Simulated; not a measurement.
# Se6AuO2, a composed functional: a self-consistent calculation at fixed positions

Program: an electronic-structure code (development build), plane waves with its own PAW datasets. The cell is a known structure type with other elements put in, at an estimated volume. It was generated, and needn't be a real material.

## Input

Lengths are in Å, energies in eV and positions fractional. Keys for the starting density, mixing and convergence are left out.

```yaml
crystal:
  lattice:
    - [6.198735, 0.0, 0.0]
    - [-1.309348, 6.11016, 0.0]
    - [-0.0695, -1.277783, 6.158927]
  atoms:
    - { symbol: Se, position: [0.306, 0.951, 0.202] }
    - { symbol: Se, position: [0.694, 0.049, 0.798] }
    - { symbol: Au, position: [0.0, 0.0, 0.0] }
    - { symbol: Se, position: [0.227, 0.318, 0.909] }
    - { symbol: Se, position: [0.773, 0.682, 0.091] }
    - { symbol: O, position: [0.459, 0.569, 0.448] }
    - { symbol: O, position: [0.541, 0.431, 0.552] }
    - { symbol: Se, position: [0.083, 0.764, 0.679] }
    - { symbol: Se, position: [0.917, 0.236, 0.321] }
kpoints:
  mp_grid: { grid: [3, 3, 3], shift: [0.5, 0.5, 0.5] }
magnetization:
  spin_polarized: false
scf:
  occupations: { method: cold, width: 0.234 }
  lower_state_search: "off"
hamiltonian:
  pseudopotentials: { kind: paw }
  xc: { exchange: r2scan, correlation: pbe }
basis:
  ecutwfc: 500
```

## Result

- Free energy: -47149.7572 eV per cell, -5238.8619 eV per atom (its zero depends on the PAW datasets)
- Energy extrapolated to zero smearing: -47149.7472 eV per cell
- Valence electrons: 127
- k-points at the start of the run: 14
- Spin: not polarised

Electrons near each atom are the smooth valence density's integral over a sphere (radii in Å: Se 1.40, Au 1.40, O 0.95). The spheres may overlap, only waves up to 11 Å⁻¹ are summed, and the values aren't ionic charges.

| Atom | Electrons |
|---|---|
| Se 1 | 14.75 |
| Se 2 | 14.75 |
| Au 3 | 18.48 |
| Se 4 | 14.77 |
| Se 5 | 14.77 |
| O 6 | 5.57 |
| O 7 | 5.57 |
| Se 8 | 14.74 |
| Se 9 | 14.74 |

Long-wave Fourier components of the smooth valence density, as its integral over the cell times exp(-iG·r), in electrons:

| h k l | d, Å | Re | Im |
|---|---|---|---|
| 0 0 1 | 6.159 | 26.4 | 0.00 |
| 1 0 0 | 6.052 | 24.9 | 0.00 |
| 0 1 0 | 5.983 | 24.3 | 0.00 |
| 0 1 -1 | 4.807 | 23.3 | 0.00 |
| 1 -1 0 | 4.805 | 18.3 | 0.00 |
| 1 0 -1 | 4.439 | 13.5 | 0.00 |
| 1 0 1 | 4.204 | 15.9 | 0.00 |
| 1 -1 1 | 4.030 | 21.0 | 0.00 |
| 0 1 1 | 3.913 | 18.1 | 0.00 |
| 1 1 0 | 3.859 | 12.7 | 0.00 |
| 1 -1 -1 | 3.586 | 26.6 | 0.00 |
| 1 1 -1 | 3.545 | 23.3 | 0.00 |
| 0 0 2 | 3.079 | -4.07 | 0.00 |
| 1 1 1 | 3.050 | -59.8 | 0.00 |

This state isn't known to be the ground state.
